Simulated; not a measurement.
# Hg2LaCs2Se6, r2SCAN: a self-consistent calculation at fixed positions

Program: an electronic-structure code (development build), plane waves with its own PAW datasets. The cell is a crystal's, with a point defect. It was generated, and needn't be a real material.

## Input

Lengths are in Å, energies in eV and positions fractional. Keys for the starting density, mixing and convergence are left out.

```yaml
crystal:
  lattice:
    - [4.388666, 0.018697, -0.021971]
    - [2.160917, -7.775794, -0.068623]
    - [0.056949, -0.083592, -11.654743]
  atoms:
    - { symbol: Hg, position: [0.449121, 0.087801, 0.750772] }
    - { symbol: Hg, position: [0.539833, 0.9126, 0.249963] }
    - { symbol: La, position: [0.999765, 0.998487, 0.498933] }
    - { symbol: Cs, position: [0.749846, 0.512175, 0.752716] }
    - { symbol: Cs, position: [0.260265, 0.489036, 0.255923] }
    - { symbol: Se, position: [0.374952, 0.254254, 0.947142] }
    - { symbol: Se, position: [0.635545, 0.750031, 0.451684] }
    - { symbol: Se, position: [0.616207, 0.752602, 0.051499] }
    - { symbol: Se, position: [0.376023, 0.25209, 0.555199] }
    - { symbol: Se, position: [0.061822, 0.875729, 0.747062] }
    - { symbol: Se, position: [0.940178, 0.125219, 0.24925] }
kpoints:
  mp_grid: { grid: [4, 3, 2], shift: [0.0, 0.5, 0.5] }
magnetization:
  spin_polarized: false
scf:
  occupations: { method: cold, width: 0.0121 }
  lower_state_search: "off"
hamiltonian:
  pseudopotentials: { kind: paw }
  xc: r2scan
basis:
  ecutwfc: 500
```

## Result

- Free energy: -78169.4309 eV per cell, -7106.3119 eV per atom (its zero depends on the PAW datasets)
- Energy extrapolated to zero smearing: -78169.4306 eV per cell
- Valence electrons: 165
- k-points at the start of the run: 12
- Spin: not polarised

Electrons near each atom are the smooth valence density's integral over a sphere (radii in Å: Hg 1.40, La 1.40, Cs 1.40, Se 1.40). The spheres may overlap, only waves up to 11 Å⁻¹ are summed, and the values aren't ionic charges.

| Atom | Electrons |
|---|---|
| Hg 1 | 18.59 |
| Hg 2 | 18.57 |
| La 3 | 8.16 |
| Cs 4 | 6.70 |
| Cs 5 | 6.69 |
| Se 6 | 14.70 |
| Se 7 | 15.07 |
| Se 8 | 14.70 |
| Se 9 | 15.07 |
| Se 10 | 14.96 |
| Se 11 | 14.96 |

Long-wave Fourier components of the smooth valence density, as its integral over the cell times exp(-iG·r), in electrons:

| h k l | d, Å | Re | Im |
|---|---|---|---|
| 0 0 1 | 11.653 | -10.4 | 0.70 |
| 0 1 0 | 7.784 | 46.8 | 0.04 |
| 0 1 1 | 6.517 | 7.52 | -0.80 |
| 0 1 -1 | 6.430 | -24.0 | -0.20 |
| 0 0 2 | 5.827 | -22.6 | -0.50 |
| 0 1 2 | 4.698 | -28.8 | -0.08 |
| 0 1 -2 | 4.632 | -29.6 | 2.01 |
| 1 0 0 | 4.233 | -36.3 | -1.03 |
| 1 1 0 | 4.214 | -36.6 | -0.44 |
| 1 0 1 | 3.986 | 13.4 | -0.86 |
| 1 1 1 | 3.980 | -25.1 | -1.95 |
| 1 0 -1 | 3.972 | -27.0 | -0.85 |
| 1 1 -1 | 3.946 | 15.3 | -0.39 |
| 0 2 0 | 3.892 | -22.1 | 1.42 |

This state isn't known to be the ground state.
